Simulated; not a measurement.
# RbZn4As3Sb, a composed functional: a self-consistent calculation at fixed positions

Program: an electronic-structure code (development build), plane waves with its own PAW datasets. The cell is a crystal's, with a point defect. It was generated, and needn't be a real material.

## Input

Lengths are in Å, energies in eV and positions fractional. Keys for the starting density, mixing and convergence are left out.

```yaml
crystal:
  lattice:
    - [4.439617, 0.038807, 0.013346]
    - [0.038807, 4.48571, 0.030671]
    - [0.033131, 0.076137, 10.810933]
  atoms:
    - { symbol: Rb, position: [0.011491, 0.01541, 0.506566] }
    - { symbol: Zn, position: [0.00124, 0.521557, 0.159897] }
    - { symbol: Zn, position: [0.473344, 0.038666, 0.160104] }
    - { symbol: Zn, position: [0.000356, 0.462764, 0.833365] }
    - { symbol: Zn, position: [0.484108, 0.017337, 0.849651] }
    - { symbol: As, position: [0.512318, 0.482893, 0.28907] }
    - { symbol: As, position: [0.515846, 0.513741, 0.702329] }
    - { symbol: As, position: [0.970747, 0.003067, 0.989768] }
    - { symbol: Sb, position: [0.558612, 0.52373, 0.048585] }
kpoints:
  mp_grid: { grid: [4, 4, 2], shift: [0.5, 0.5, 0.5] }
magnetization:
  spin_polarized: false
scf:
  occupations: { method: fermi_dirac }
  lower_state_search: "off"
hamiltonian:
  pseudopotentials: { kind: paw }
  xc:
    exchange: { pbe: { weight: 1.0, kappa: 0.665, mu: 0.2423 } }
    correlation: pbe
basis:
  ecutwfc: 420
```

## Result

- Free energy: -37674.0393 eV per cell, -4186.0044 eV per atom (its zero depends on the PAW datasets)
- Energy extrapolated to zero smearing: -37673.9636 eV per cell
- Valence electrons: 117
- k-points at the start of the run: 16
- Spin: not polarised

Electrons near each atom are the smooth valence density's integral over a sphere (radii in Å: Rb 1.40, Zn 1.40, As 1.40, Sb 1.40). The spheres may overlap, only waves up to 11 Å⁻¹ are summed, and the values aren't ionic charges.

| Atom | Electrons |
|---|---|
| Rb 1 | 7.43 |
| Zn 2 | 11.50 |
| Zn 3 | 11.41 |
| Zn 4 | 11.12 |
| Zn 5 | 11.10 |
| As 6 | 14.10 |
| As 7 | 13.92 |
| As 8 | 14.02 |
| Sb 9 | 13.43 |

Long-wave Fourier components of the smooth valence density, as its integral over the cell times exp(-iG·r), in electrons:

| h k l | d, Å | Re | Im |
|---|---|---|---|
| 0 0 1 | 10.810 | 37.0 | -3.32 |
| 0 0 2 | 5.405 | -10.1 | -7.16 |
| 0 1 0 | 4.485 | -17.6 | -3.85 |
| 1 0 0 | 4.439 | -17.0 | 5.34 |
| 0 1 1 | 4.163 | 3.31 | 3.81 |
| 0 1 -1 | 4.122 | 2.88 | -4.59 |
| 1 0 1 | 4.115 | 2.15 | 8.99 |
| 1 0 -1 | 4.098 | 1.74 | -0.41 |
| 0 0 3 | 3.603 | -7.62 | -3.54 |
| 0 1 2 | 3.475 | 31.9 | 11.3 |
| 1 0 2 | 3.440 | 26.3 | 10.3 |
| 0 1 -2 | 3.428 | 24.0 | -6.14 |
| 1 0 -2 | 3.421 | 23.3 | -2.56 |
| 1 1 0 | 3.183 | 9.03 | -5.26 |

This state isn't known to be the ground state.
